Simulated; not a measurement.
# LiBe, a composed functional: a self-consistent calculation at fixed positions

Program: an electronic-structure code (development build), plane waves with its own PAW datasets. The cell is a known structure type with other elements put in, at an estimated volume. It was generated, and needn't be a real material.

## Input

Lengths are in Å, energies in eV and positions fractional. Keys for the starting density, mixing and convergence are left out.

```yaml
crystal:
  lattice:
    - [0.0, 2.185761, 2.185761]
    - [2.185761, 0.0, 2.185761]
    - [2.185761, 2.185761, 0.0]
  atoms:
    - { symbol: Li, position: [0.0, 0.0, 0.0] }
    - { symbol: Be, position: [0.5, 0.5, 0.5] }
kpoints:
  mp_grid: { grid: [7, 7, 7], shift: [0.0, 0.0, 0.0] }
magnetization:
  spin_polarized: false
scf:
  occupations: { method: fermi_dirac, width: 0.0301 }
  lower_state_search: "off"
hamiltonian:
  pseudopotentials: { kind: paw }
  xc:
    exchange: { pbe: { weight: 1.0, kappa: 1.221, mu: 0.2499 } }
    correlation: pbesol
basis:
  ecutwfc: 420
```

## Result

- Free energy: -299.2246 eV per cell, -149.6123 eV per atom (its zero depends on the PAW datasets)
- Energy extrapolated to zero smearing: -299.2239 eV per cell
- Valence electrons: 5
- k-points at the start of the run: 20
- Spin: not polarised

Electrons near each atom are the smooth valence density's integral over a sphere (radii in Å: Li 1.40, Be 1.31). The spheres may overlap, only waves up to 11 Å⁻¹ are summed, and the values aren't ionic charges.

| Atom | Electrons |
|---|---|
| Li 1 | 3.39 |
| Be 2 | 1.63 |

Long-wave Fourier components of the smooth valence density, as its integral over the cell times exp(-iG·r), in electrons:

| h k l | d, Å | Re | Im |
|---|---|---|---|
| 0 0 1 | 2.524 | 1.45 | 0.00 |
| 0 1 0 | 2.524 | 1.45 | 0.00 |
| 1 0 0 | 2.524 | 1.45 | 0.00 |
| 1 1 1 | 2.524 | 1.45 | 0.00 |
| 0 1 1 | 2.186 | 1.58 | 0.00 |
| 1 0 1 | 2.186 | 1.58 | 0.00 |
| 1 1 0 | 2.186 | 1.58 | 0.00 |
| 0 1 -1 | 1.546 | 1.22 | 0.00 |
| 1 0 -1 | 1.546 | 1.22 | 0.00 |
| 1 1 2 | 1.546 | 1.22 | 0.00 |
| 1 2 1 | 1.546 | 1.22 | 0.00 |
| 1 -1 0 | 1.546 | 1.22 | 0.00 |
| 2 1 1 | 1.546 | 1.22 | 0.00 |
| 1 1 -1 | 1.318 | 1.13 | 0.00 |

This state isn't known to be the ground state.
